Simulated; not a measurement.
# Tm4Ge8, r2SCAN: a self-consistent calculation at fixed positions

Program: an electronic-structure code (development build), plane waves with its own PAW datasets. The cell is a slab in vacuum. It was generated, and needn't be a real material.

## Input

Lengths are in Å, energies in eV and positions fractional. Keys for the starting density, mixing and convergence are left out.

```yaml
crystal:
  lattice:
    - [4.17535, 0.0, 0.0]
    - [-0.035888, -4.011405, 0.0]
    - [0.0, 0.0, 26.32801]
  atoms:
    - { symbol: Tm, position: [0.785925, 0.755963, 0.048843] }
    - { symbol: Tm, position: [0.388191, 0.830811, 0.340767] }
    - { symbol: Tm, position: [0.819646, 0.262037, 0.169515] }
    - { symbol: Tm, position: [0.400666, 0.280362, 0.463892] }
    - { symbol: Ge, position: [0.832148, 0.804227, 0.254876] }
    - { symbol: Ge, position: [0.408106, 0.863097, 0.56152] }
    - { symbol: Ge, position: [0.344315, 0.272582, 0.246484] }
    - { symbol: Ge, position: [0.836771, 0.336828, 0.550801] }
    - { symbol: Ge, position: [0.373647, 0.78468, 0.13579] }
    - { symbol: Ge, position: [0.872953, 0.739622, 0.442353] }
    - { symbol: Ge, position: [0.374889, 0.299233, 0.07328] }
    - { symbol: Ge, position: [0.917394, 0.351993, 0.376792] }
kpoints:
  mp_grid: { grid: [4, 5, 1], shift: [0.5, 0.5, 0.0] }
magnetization:
  spin_polarized: false
scf:
  occupations: { method: fermi_dirac }
  lower_state_search: standard
hamiltonian:
  pseudopotentials: { kind: paw }
  xc: r2scan
basis:
  ecutwfc: 500
```

## Result

- Free energy: -86113.8527 eV per cell, -7176.1544 eV per atom (its zero depends on the PAW datasets)
- Energy extrapolated to zero smearing: -86113.2347 eV per cell
- Valence electrons: 204
- k-points at the start of the run: 10
- Spin: not polarised

Electrons near each atom are the smooth valence density's integral over a sphere (radii in Å: Tm 1.40, Ge 1.40). The spheres may overlap, only waves up to 11 Å⁻¹ are summed, and the values aren't ionic charges.

| Atom | Electrons |
|---|---|
| Tm 1 | 20.92 |
| Tm 2 | 20.81 |
| Tm 3 | 20.91 |
| Tm 4 | 20.91 |
| Ge 5 | 12.81 |
| Ge 6 | 12.61 |
| Ge 7 | 12.80 |
| Ge 8 | 12.67 |
| Ge 9 | 13.02 |
| Ge 10 | 13.06 |
| Ge 11 | 13.15 |
| Ge 12 | 13.06 |

Long-wave Fourier components of the smooth valence density, as the integral over the cell of the density times exp(-iG·r), in electrons:

| h k l | d, Å | Re | Im |
|---|---|---|---|
| 0 0 1 | 26.328 | -29.4 | -101 |
| 0 0 2 | 13.164 | 27.5 | -21.0 |
| 0 0 3 | 8.776 | -22.3 | -25.2 |
| 0 0 4 | 6.582 | -0.50 | -21.3 |
| 0 0 5 | 5.266 | 0.61 | -5.22 |
| 0 0 6 | 4.388 | -12.4 | -21.4 |
| 1 0 0 | 4.175 | -19.7 | 13.5 |
| 1 0 1 | 4.124 | 10.3 | 19.8 |
| 1 0 -1 | 4.124 | 1.22 | 7.83 |
| 0 1 0 | 4.011 | -0.14 | -1.27 |
| 1 0 2 | 3.980 | 7.54 | 10.9 |
| 1 0 -2 | 3.980 | -22.1 | 1.49 |
| 0 1 1 | 3.966 | 0.59 | 9.11 |
| 0 1 -1 | 3.966 | 1.73 | 13.6 |

This state isn't known to be the ground state. Spin polarisation was switched off, and a magnetic state may lie much lower.
